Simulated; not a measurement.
# PGe, a composed functional: a self-consistent calculation at fixed positions

Program: an electronic-structure code (development build), plane waves with its own PAW datasets. The cell is a known structure type with other elements put in, at an estimated volume, with no exact symmetry. It was generated, and needn't be a real material.

## Input

Lengths are in Å, energies in eV and positions fractional. Keys for the starting density, mixing and convergence are left out.

```yaml
crystal:
  lattice:
    - [0.01092495, 2.60093669, 2.56902392]
    - [2.56257878, 0.02161469, 2.55833418]
    - [2.57730583, 2.60497399, 0.00688664]
  atoms:
    - { symbol: P, position: [0.24931, 0.251849, 0.241409] }
    - { symbol: Ge, position: [0.987771, 0.032623, 0.970295] }
kpoints:
  mp_grid: { grid: [6, 6, 6], shift: [0.0, 0.0, 0.5] }
magnetization:
  spin_polarized: false
scf:
  occupations: { method: fermi_dirac }
  lower_state_search: "off"
hamiltonian:
  pseudopotentials: { kind: paw }
  xc: { exchange: { slater: 0.81, rpbe: 0.19 }, correlation: pbe }
basis:
  ecutwfc: 420
```

## Result

- Free energy: -4921.9927 eV per cell, -2460.9964 eV per atom (its zero depends on the PAW datasets)
- Energy extrapolated to zero smearing: -4921.9721 eV per cell
- Valence electrons: 19
- k-points at the start of the run: 108
- Spin: not polarised

Electrons near each atom are the smooth valence density's integral over a sphere (radii in Å: P 1.39, Ge 1.40). The spheres may overlap, only waves up to 11 Å⁻¹ are summed, and the values aren't ionic charges.

| Atom | Electrons |
|---|---|
| P 1 | 5.08 |
| Ge 2 | 13.56 |

Long-wave Fourier components of the smooth valence density, as its integral over the cell times exp(-iG·r), in electrons:

| h k l | d, Å | Re | Im |
|---|---|---|---|
| 1 1 1 | 2.985 | 9.51 | 2.28 |
| 0 0 1 | 2.975 | 9.51 | 0.07 |
| 1 0 0 | 2.968 | 9.55 | -0.97 |
| 0 1 0 | 2.952 | 9.33 | -3.62 |
| 1 0 1 | 2.592 | 7.33 | 2.24 |
| 0 1 1 | 2.564 | 7.62 | -0.21 |
| 1 1 0 | 2.560 | 7.54 | -1.11 |
| 1 1 2 | 1.832 | 6.69 | 1.66 |
| 2 1 1 | 1.828 | 6.82 | 0.92 |
| 0 1 -1 | 1.815 | 6.31 | -2.58 |
| 1 -1 0 | 1.814 | 6.56 | 1.87 |
| 1 0 -1 | 1.813 | 6.75 | -0.74 |
| 1 2 1 | 1.810 | 6.74 | -0.98 |
| 2 1 2 | 1.567 | 5.47 | 2.04 |

This state isn't known to be the ground state.
